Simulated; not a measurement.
# Ni2Ge2Ca, r2SCAN +U with spin-orbit coupling: a self-consistent calculation at fixed positions

Program: an electronic-structure code (development build), plane waves with its own PAW datasets. The cell is a known structure type with other elements put in, then strained and with its atoms displaced. It was generated, and needn't be a real material.

## Input

Lengths are in Å, energies in eV and positions fractional. Keys for the starting density, mixing and convergence are left out.

```yaml
crystal:
  lattice:
    - [1.885324, 3.31176, -0.085999]
    - [-2.002876, 3.379629, -0.199167]
    - [0.191584, -0.278723, 6.514351]
  atoms:
    - { symbol: Ni, position: [0.355527, 0.328151, 0.637746], spin: 2, spin_axis: [0.02937, -0.04273, 0.99865] }
    - { symbol: Ni, position: [0.666169, 0.671393, 0.37009], spin: 2, spin_axis: [0.02937, -0.04273, 0.99865] }
    - { symbol: Ge, position: [0.343903, 0.3156, 0.263584] }
    - { symbol: Ge, position: [0.647912, 0.682027, 0.736061] }
    - { symbol: Ca, position: [0.024872, 0.965392, 0.988366] }
kpoints:
  mp_grid: { grid: [5, 5, 3], shift: [0.0, 0.5, 0.0] }
magnetization:
  noncollinear: true
  spin_orbit: true
scf:
  occupations: { method: fermi_dirac }
hamiltonian:
  pseudopotentials: { kind: paw_fr }
  xc: r2scan
  hubbard:
    projectors: all-electron-ortho-atomic
    sites: [{ species: Ni, l: d, u_eff: 1.3 }]
basis:
  ecutwfc: 500
```

## Result

- Free energy: -22108.6674 eV per cell, -4421.7335 eV per atom (its zero depends on the PAW datasets)
- Energy extrapolated to zero smearing: -22108.6266 eV per cell
- Valence electrons: 74
- k-points at the start of the run: 75
- Spin: spinor wavefunctions, with every site's spin moment under 0.01 μB

Electrons near each atom are the smooth valence density's integral over a sphere (radii in Å: Ni 1.38, Ge 1.40, Ca 1.40). The spheres may overlap, only waves up to 11 Å⁻¹ are summed, and the values aren't ionic charges.

| Atom | Electrons |
|---|---|
| Ni 1 | 17.84 |
| Ni 2 | 17.77 |
| Ge 3 | 13.22 |
| Ge 4 | 13.36 |
| Ca 5 | 8.69 |

Eigenvalues of the Hubbard occupation matrices (spin and orbital together):

- Ni 1 3d: 0.87 0.87 0.88 0.88 0.89 0.89 0.91 0.91 0.92 0.92
- Ni 2 3d: 0.87 0.87 0.88 0.88 0.89 0.89 0.91 0.91 0.91 0.92

Long-wave Fourier components of the smooth valence density, as its integral over the cell times exp(-iG·r), in electrons:

| h k l | d, Å | Re | Im |
|---|---|---|---|
| 0 0 1 | 6.489 | -16.2 | 1.18 |
| 0 1 0 | 3.402 | -16.0 | 1.28 |
| 1 1 0 | 3.335 | -17.6 | 0.92 |
| 1 0 0 | 3.310 | -21.8 | -0.16 |
| 0 0 2 | 3.244 | -17.2 | 1.00 |
| 0 1 -1 | 3.134 | 15.0 | 0.72 |
| 1 1 -1 | 3.073 | 16.5 | -1.71 |
| 1 0 1 | 2.956 | 17.6 | -3.36 |
| 1 0 -1 | 2.941 | 15.2 | -0.54 |
| 0 1 1 | 2.905 | 14.7 | 0.81 |
| 1 1 1 | 2.870 | 12.9 | 2.16 |
| 0 1 -2 | 2.464 | 31.6 | 1.48 |
| 1 1 -2 | 2.430 | -4.46 | 0.31 |
| 1 0 2 | 2.325 | -1.72 | 2.37 |

This state isn't known to be the ground state.
